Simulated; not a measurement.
# DyB, PBEsol: a self-consistent calculation at fixed positions

Program: an electronic-structure code (development build), plane waves with its own PAW datasets. The cell is a known structure type with other elements put in, at an estimated volume. It was generated, and needn't be a real material.

## Input

Lengths are in Å, energies in eV and positions fractional. Keys for the starting density, mixing and convergence are left out.

```yaml
crystal:
  lattice:
    - [3.189037, 0.0, 0.0]
    - [0.0, 3.189037, 0.0]
    - [0.0, 0.0, 3.189037]
  atoms:
    - { symbol: Dy, position: [0.0, 0.0, 0.0] }
    - { symbol: B, position: [0.5, 0.5, 0.5] }
kpoints:
  mp_grid: { grid: [6, 6, 6], shift: [0.5, 0.5, 0.5] }
magnetization:
  spin_polarized: false
scf:
  occupations: { method: fermi_dirac }
  lower_state_search: "off"
hamiltonian:
  pseudopotentials: { kind: paw }
  xc: pbesol
basis:
  ecutwfc: 420
```

## Result

- Free energy: -10645.3918 eV per cell, -5322.6959 eV per atom (its zero depends on the PAW datasets)
- Energy extrapolated to zero smearing: -10645.0727 eV per cell
- Valence electrons: 23
- k-points at the start of the run: 10
- Spin: not polarised

Electrons near each atom are the smooth valence density's integral over a sphere (radii in Å: Dy 1.40, B 1.15). The spheres may overlap, only waves up to 11 Å⁻¹ are summed, and the values aren't ionic charges.

| Atom | Electrons |
|---|---|
| Dy 1 | 18.08 |
| B 2 | 2.44 |

Long-wave Fourier components of the smooth valence density, as its integral over the cell times exp(-iG·r), in electrons:

| h k l | d, Å | Re | Im |
|---|---|---|---|
| 0 0 1 | 3.189 | 11.7 | 0.00 |
| 0 1 0 | 3.189 | 11.7 | 0.00 |
| 1 0 0 | 3.189 | 11.7 | 0.00 |
| 0 1 1 | 2.255 | 10.5 | 0.00 |
| 0 1 -1 | 2.255 | 10.5 | 0.00 |
| 1 0 1 | 2.255 | 10.5 | 0.00 |
| 1 0 -1 | 2.255 | 10.5 | 0.00 |
| 1 1 0 | 2.255 | 10.5 | 0.00 |
| 1 -1 0 | 2.255 | 10.5 | 0.00 |
| 1 1 1 | 1.841 | 7.59 | 0.00 |
| 1 1 -1 | 1.841 | 7.59 | 0.00 |
| 1 -1 1 | 1.841 | 7.59 | 0.00 |
| 1 -1 -1 | 1.841 | 7.59 | 0.00 |
| 0 0 2 | 1.595 | 6.21 | 0.00 |

This state isn't known to be the ground state.
